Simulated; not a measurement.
# Nd2Mg2, PBE +U: a self-consistent calculation at fixed positions

Program: an electronic-structure code (development build), plane waves with its own PAW datasets. The cell matches entry 1537774 of the Crystallography Open Database, at 1.048 times its volume per atom.

## Input

Lengths are in Å, energies in eV and positions fractional. Keys for the starting density, mixing and convergence are left out.

```yaml
crystal:
  lattice:
    - [7.85879578, 0.0, 0.0]
    - [0.0, 3.92939789, 0.0]
    - [0.0, 0.0, 3.92939789]
  atoms:
    - { symbol: Nd, position: [0.25, 0.5, 0.5], spin: 3.0 }
    - { symbol: Nd, position: [0.75, 0.5, 0.5], spin: -3.0 }
    - { symbol: Mg, position: [0.0, 0.0, 0.0] }
    - { symbol: Mg, position: [0.5, 0.0, 0.0] }
kpoints:
  mp_grid: { grid: [3, 5, 5], shift: [0.5, 0.0, 0.0] }
magnetization:
  spin_polarized: true
scf:
  occupations: { method: fermi_dirac }
hamiltonian:
  pseudopotentials: { kind: paw }
  xc: pbe
  hubbard:
    projectors: all-electron-ortho-atomic
    sites: [{ species: Nd, l: f, u_eff: 5.89 }]
basis:
  ecutwfc: 420
```

## Result

- Free energy: -18508.6518 eV per cell, -4627.1629 eV per atom (its zero depends on the PAW datasets)
- Energy extrapolated to zero smearing: -18508.5907 eV per cell
- Valence electrons: 48
- k-points at the start of the run: 38 (the crystal's symmetry wasn't imposed)
- Spin: collinear
- Total spin moment of the cell: about 0.0 μB

Electrons near each atom are the smooth valence density's integral over a sphere (radii in Å: Nd 1.40, Mg 1.40). The spheres may overlap, only waves up to 11 Å⁻¹ are summed, and the values aren't ionic charges. The spin moments are the program's own, from other spheres that don't overlap.

| Atom | Electrons | Spin moment, μB |
|---|---|---|
| Nd 1 | 11.43 | 3.23 |
| Nd 2 | 11.43 | -3.23 |
| Mg 3 | 8.90 | 0.00 |
| Mg 4 | 8.90 | 0.00 |

Long-wave Fourier components of the smooth valence density, as its integral over the cell times exp(-iG·r), in electrons:

| h k l | d, Å | Re | Im |
|---|---|---|---|
| 0 0 1 | 3.929 | -1.23 | 0.00 |
| 0 1 0 | 3.929 | -1.23 | 0.00 |
| 2 0 0 | 3.929 | -1.25 | 0.00 |
| 0 1 1 | 2.779 | 25.3 | 0.00 |
| 0 1 -1 | 2.779 | 25.3 | 0.00 |
| 2 0 1 | 2.779 | 25.2 | 0.00 |
| 2 0 -1 | 2.779 | 25.2 | 0.00 |
| 2 1 0 | 2.779 | 25.2 | 0.00 |
| 2 -1 0 | 2.779 | 25.2 | 0.00 |
| 2 1 1 | 2.269 | 3.84 | 0.00 |
| 2 1 -1 | 2.269 | 3.85 | 0.00 |
| 2 -1 1 | 2.269 | 3.85 | 0.00 |
| 2 -1 -1 | 2.269 | 3.84 | 0.00 |
| 0 0 2 | 1.965 | 17.5 | 0.00 |

This state isn't known to be the ground state. An open f shell has many self-consistent states, and a run often ends in a higher one.
